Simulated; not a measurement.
# Au3Sn4Ag4, r2SCAN: a self-consistent calculation at fixed positions

Program: an electronic-structure code (development build), plane waves with its own PAW datasets. The cell is a crystal's, with a point defect. It was generated, and needn't be a real material.

## Input

Lengths are in Å, energies in eV and positions fractional. Keys for the starting density, mixing and convergence are left out.

```yaml
crystal:
  lattice:
    - [7.5054, -0.020603, 0.021982]
    - [-0.022289, 8.154441, -0.030399]
    - [0.01332, -0.017026, 4.562377]
  atoms:
    - { symbol: Au, position: [0.798956, 0.608241, 0.72208] }
    - { symbol: Au, position: [0.69968, 0.142473, 0.240186] }
    - { symbol: Au, position: [0.302786, 0.874857, 0.722669] }
    - { symbol: Sn, position: [0.335262, 0.057587, 0.229368] }
    - { symbol: Sn, position: [0.660607, 0.942775, 0.782394] }
    - { symbol: Sn, position: [0.843442, 0.445146, 0.272405] }
    - { symbol: Sn, position: [0.162236, 0.557915, 0.763076] }
    - { symbol: Ag, position: [0.477238, 0.671544, 0.247802] }
    - { symbol: Ag, position: [0.516466, 0.350376, 0.779505] }
    - { symbol: Ag, position: [0.990316, 0.831971, 0.248006] }
    - { symbol: Ag, position: [0.01341, 0.150456, 0.742101] }
kpoints:
  mp_grid: { grid: [3, 3, 4], shift: [0.5, 0.0, 0.5] }
magnetization:
  spin_polarized: false
scf:
  occupations: { method: fermi_dirac }
  lower_state_search: "off"
hamiltonian:
  pseudopotentials: { kind: paw }
  xc: r2scan
basis:
  ecutwfc: 500
```

## Result

- Free energy: -94058.3707 eV per cell, -8550.7610 eV per atom (its zero depends on the PAW datasets)
- Energy extrapolated to zero smearing: -94058.3002 eV per cell
- Valence electrons: 189
- k-points at the start of the run: 18
- Spin: not polarised

Electrons near each atom are the smooth valence density's integral over a sphere (radii in Å: Au 1.40, Sn 1.40, Ag 1.40). The spheres may overlap, only waves up to 11 Å⁻¹ are summed, and the values aren't ionic charges.

| Atom | Electrons |
|---|---|
| Au 1 | 17.95 |
| Au 2 | 17.89 |
| Au 3 | 17.91 |
| Sn 4 | 12.16 |
| Sn 5 | 12.18 |
| Sn 6 | 12.28 |
| Sn 7 | 12.09 |
| Ag 8 | 17.84 |
| Ag 9 | 17.84 |
| Ag 10 | 17.83 |
| Ag 11 | 17.82 |

Long-wave Fourier components of the smooth valence density, as its integral over the cell times exp(-iG·r), in electrons:

| h k l | d, Å | Re | Im |
|---|---|---|---|
| 0 1 0 | 8.154 | 9.99 | 12.4 |
| 1 0 0 | 7.505 | -5.22 | 15.2 |
| 1 -1 0 | 5.537 | -12.8 | -16.6 |
| 1 1 0 | 5.507 | 16.2 | -10.4 |
| 0 0 1 | 4.562 | 1.11 | 14.5 |
| 0 2 0 | 4.077 | 4.92 | -13.7 |
| 0 1 -1 | 3.994 | -3.80 | 5.96 |
| 0 1 1 | 3.969 | 8.50 | -14.5 |
| 1 0 1 | 3.909 | 6.04 | 3.60 |
| 1 0 -1 | 3.888 | -17.4 | -3.93 |
| 2 0 0 | 3.753 | 6.54 | 8.84 |
| 1 -2 0 | 3.591 | -9.67 | 7.89 |
| 1 2 0 | 3.574 | 14.5 | -6.82 |
| 1 -1 1 | 3.537 | -2.29 | 11.5 |

This state isn't known to be the ground state.
